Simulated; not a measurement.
# MoBi2ClO4, r2SCAN with spin-orbit coupling: a self-consistent calculation at fixed positions

Program: an electronic-structure code (development build), plane waves with its own PAW datasets. The cell is a known structure type with other elements put in, then strained and with its atoms displaced. It was generated, and needn't be a real material.

## Input

Lengths are in Å, energies in eV and positions fractional. Keys for the starting density, mixing and convergence are left out.

```yaml
crystal:
  lattice:
    - [3.699331, -0.001803, 0.005419]
    - [-0.001803, 3.696197, 0.003816]
    - [0.012503, 0.008806, 8.479573]
  atoms:
    - { symbol: Mo, position: [0.015662, 0.022969, 0.988512], spin: 2, spin_axis: [1.0, -0.00049, 0.00146] }
    - { symbol: Bi, position: [0.502265, 0.508555, 0.709615] }
    - { symbol: Bi, position: [0.49703, 0.496142, 0.277738] }
    - { symbol: Cl, position: [0.992661, 0.989876, 0.499764] }
    - { symbol: O, position: [0.488014, 0.992548, 0.837629] }
    - { symbol: O, position: [0.995739, 0.505177, 0.844733] }
    - { symbol: O, position: [0.499327, 0.973061, 0.157153] }
    - { symbol: O, position: [0.984715, 0.51147, 0.161918] }
kpoints:
  mp_grid: { grid: [5, 5, 2], shift: [0.0, 0.5, 0.0] }
magnetization:
  noncollinear: true
  spin_orbit: true
scf:
  occupations: { method: gaussian, width: 0.0481 }
hamiltonian:
  pseudopotentials: { kind: paw_fr }
  xc: r2scan
basis:
  ecutwfc: 500
```

## Result

- Free energy: -33072.3947 eV per cell, -4134.0493 eV per atom (its zero depends on the PAW datasets)
- Energy extrapolated to zero smearing: -33072.3931 eV per cell
- Valence electrons: 75
- k-points at the start of the run: 50
- Spin: spinor wavefunctions
- Total spin moment of the cell: about (2.8, 0.0, 0.0) μB

Electrons near each atom are the smooth valence density's integral over a sphere (radii in Å: Mo 1.40, Bi 1.40, Cl 1.28, O 0.95). The spheres may overlap, only waves up to 11 Å⁻¹ are summed, and the values aren't ionic charges. The spin moments are the program's own, under a smooth weight round each atom that overlaps its neighbours', so an atom can show some of a neighbour's spin and they needn't add up to the total.

| Atom | Electrons | Spin moment (x, y, z), μB |
|---|---|---|
| Mo 1 | 12.31 | 1.89, 0.00, 0.00 |
| Bi 2 | 12.96 | 0.04, 0.00, 0.00 |
| Bi 3 | 13.11 | 0.02, 0.00, 0.00 |
| Cl 4 | 6.27 | 0.02, 0.00, 0.00 |
| O 5 | 5.79 | 0.15, 0.00, 0.00 |
| O 6 | 5.78 | 0.15, 0.00, 0.00 |
| O 7 | 5.79 | 0.11, 0.00, 0.00 |
| O 8 | 5.79 | 0.09, 0.00, 0.00 |

Long-wave Fourier components of the smooth valence density, as its integral over the cell times exp(-iG·r), in electrons:

| h k l | d, Å | Re | Im |
|---|---|---|---|
| 0 0 1 | 8.479 | 13.0 | 0.62 |
| 0 0 2 | 4.240 | -12.6 | -0.01 |
| 1 0 0 | 3.699 | -5.40 | -0.53 |
| 0 1 0 | 3.696 | -5.46 | 0.82 |
| 1 0 1 | 3.394 | 8.63 | -0.31 |
| 0 1 1 | 3.391 | 8.17 | 0.30 |
| 1 0 -1 | 3.387 | 7.93 | -1.49 |
| 0 1 -1 | 3.386 | 8.03 | -1.72 |
| 0 0 3 | 2.826 | -4.42 | 2.73 |
| 1 0 2 | 2.792 | 24.1 | 1.77 |
| 0 1 2 | 2.789 | 24.1 | 0.30 |
| 1 0 -2 | 2.783 | 22.6 | -2.88 |
| 0 1 -2 | 2.783 | 22.0 | -3.32 |
| 1 -1 0 | 2.616 | 6.63 | 0.09 |

A later search on this cell and these settings reached a lower state, so the state above isn't the ground state.
